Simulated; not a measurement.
# Au4Sb12, PBE: a self-consistent calculation at fixed positions

Program: an electronic-structure code (development build), plane waves with its own PAW datasets. The cell is a known structure type with other elements put in, then strained and with its atoms displaced. It was generated, and needn't be a real material.

## Input

Lengths are in Å, energies in eV and positions fractional. Keys for the starting density, mixing and convergence are left out.

```yaml
crystal:
  lattice:
    - [-4.500562, 4.491899, 4.616777]
    - [4.536226, -4.463196, 4.623738]
    - [4.651256, 4.613889, -4.588074]
  atoms:
    - { symbol: Au, position: [0.490935, 0.510777, 0.494545] }
    - { symbol: Au, position: [0.00804, 0.010632, 0.51816] }
    - { symbol: Au, position: [0.510994, 0.020116, 0.025953] }
    - { symbol: Au, position: [0.005559, 0.49664, 0.003458] }
    - { symbol: Sb, position: [0.510683, 0.157572, 0.35448] }
    - { symbol: Sb, position: [0.825065, 0.15694, 0.645049] }
    - { symbol: Sb, position: [0.499646, 0.827092, 0.666727] }
    - { symbol: Sb, position: [0.187186, 0.854631, 0.343601] }
    - { symbol: Sb, position: [0.346767, 0.492696, 0.149456] }
    - { symbol: Sb, position: [0.700728, 0.81704, 0.165719] }
    - { symbol: Sb, position: [0.667404, 0.506099, 0.820767] }
    - { symbol: Sb, position: [0.346107, 0.227702, 0.876294] }
    - { symbol: Sb, position: [0.157923, 0.347773, 0.505068] }
    - { symbol: Sb, position: [0.150817, 0.681897, 0.834146] }
    - { symbol: Sb, position: [0.855468, 0.640679, 0.488368] }
    - { symbol: Sb, position: [0.83521, 0.328536, 0.178666] }
kpoints:
  mp_grid: { grid: [3, 3, 3], shift: [0.0, 0.5, 0.5] }
magnetization:
  spin_polarized: false
scf:
  occupations: { method: methfessel_paxton, width: 0.0195 }
  lower_state_search: "off"
hamiltonian:
  pseudopotentials: { kind: paw }
  xc: pbe
basis:
  ecutwfc: 420
```

## Result

- Free energy: -130403.2958 eV per cell, -8150.2060 eV per atom (its zero depends on the PAW datasets)
- Energy extrapolated to zero smearing: -130403.2956 eV per cell
- Valence electrons: 256
- k-points at the start of the run: 14
- Spin: not polarised

Electrons near each atom are the smooth valence density's integral over a sphere (radii in Å: Au 1.40, Sb 1.40). The spheres may overlap, only waves up to 11 Å⁻¹ are summed, and the values aren't ionic charges.

| Atom | Electrons |
|---|---|
| Au 1 | 18.44 |
| Au 2 | 18.45 |
| Au 3 | 18.30 |
| Au 4 | 18.29 |
| Sb 5 | 13.30 |
| Sb 6 | 13.35 |
| Sb 7 | 13.26 |
| Sb 8 | 13.20 |
| Sb 9 | 13.44 |
| Sb 10 | 13.20 |
| Sb 11 | 13.26 |
| Sb 12 | 13.34 |
| Sb 13 | 13.23 |
| Sb 14 | 13.22 |
| Sb 15 | 13.24 |
| Sb 16 | 13.34 |

Long-wave Fourier components of the smooth valence density, as its integral over the cell times exp(-iG·r), in electrons:

| h k l | d, Å | Re | Im |
|---|---|---|---|
| 0 0 1 | 6.574 | -14.5 | -3.23 |
| 0 1 0 | 6.538 | -18.1 | -3.69 |
| 1 0 0 | 6.504 | -11.0 | 1.47 |
| 1 0 -1 | 6.489 | -16.0 | -4.27 |
| 0 1 -1 | 6.465 | -12.7 | 2.10 |
| 1 -1 0 | 6.361 | -11.0 | 0.10 |
| 1 1 -1 | 4.620 | -57.0 | 5.09 |
| 1 -1 -1 | 4.592 | -44.1 | -7.20 |
| 1 -1 1 | 4.551 | -49.8 | 0.93 |
| 0 1 1 | 3.803 | -14.6 | -5.59 |
| 1 1 0 | 3.797 | -9.05 | 5.12 |
| 1 0 1 | 3.785 | -10.4 | 1.57 |
| 1 0 -2 | 3.776 | -14.3 | -7.99 |
| 1 1 -2 | 3.763 | -13.2 | 9.06 |

This state isn't known to be the ground state.
